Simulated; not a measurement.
# Co2, PBE: a self-consistent calculation at fixed positions

Program: an electronic-structure code (development build), plane waves with its own PAW datasets. The cell is a known structure type with other elements put in, at an estimated volume. It was generated, and needn't be a real material.

## Input

Lengths are in Å, energies in eV and positions fractional. Keys for the starting density, mixing and convergence are left out.

```yaml
crystal:
  lattice:
    - [3.45610205, 1.72805103, 1.72805103]
    - [1.72805103, 3.45610205, 1.72805103]
    - [1.72805103, 1.72805103, 3.45610205]
  atoms:
    - { symbol: Co, position: [0.0, 0.0, 0.0], spin: 2.91, spin_axis: [0.0, 0.0, 1.0] }
    - { symbol: Co, position: [0.5, 0.5, 0.5], spin: 2.91, spin_axis: [0.86603, 0.0, -0.5] }
kpoints:
  mp_grid: { grid: [8, 8, 8], shift: [0.0, 0.0, 0.0] }
magnetization:
  noncollinear: true
  spin_orbit: false
scf:
  occupations: { method: fermi_dirac }
hamiltonian:
  pseudopotentials: { kind: paw }
  xc: pbe
basis:
  ecutwfc: 420
```

## Result

The moments were held by a constraint that the input above leaves out: spin_locking {"lock_directions": true}.

- Free energy: -10251.9670 eV per cell, -5125.9835 eV per atom (its zero depends on the PAW datasets)
- Energy extrapolated to zero smearing: -10251.8864 eV per cell
- Valence electrons: 34
- k-points at the start of the run: 65
- Spin: spinor wavefunctions, with every site's spin moment under 0.01 μB

Electrons near each atom are the smooth valence density's integral over a sphere (radii in Å: Co 1.39). The spheres may overlap, only waves up to 11 Å⁻¹ are summed, and the values aren't ionic charges.

| Atom | Electrons |
|---|---|
| Co 1 | 17.34 |
| Co 2 | 17.34 |

Long-wave Fourier components of the smooth valence density, as its integral over the cell times exp(-iG·r), in electrons:

| h k l | d, Å | Re | Im |
|---|---|---|---|
| 2 2 2 | 1.995 | 19.0 | 0.00 |
| 0 1 1 | 1.995 | 19.0 | 0.00 |
| 1 0 1 | 1.995 | 19.0 | 0.00 |
| 1 1 0 | 1.995 | 19.0 | 0.00 |
| 2 1 1 | 1.728 | 16.6 | 0.00 |
| 1 1 2 | 1.728 | 16.6 | 0.00 |
| 1 2 1 | 1.728 | 16.6 | 0.00 |
| 3 2 3 | 1.222 | 10.4 | 0.00 |
| 3 3 2 | 1.222 | 10.4 | 0.00 |
| 2 3 3 | 1.222 | 10.4 | 0.00 |
| 0 1 -1 | 1.222 | 10.5 | 0.00 |
| 1 0 -1 | 1.222 | 10.5 | 0.00 |
| 1 -1 0 | 1.222 | 10.5 | 0.00 |
| 4 3 3 | 1.042 | 7.65 | 0.00 |
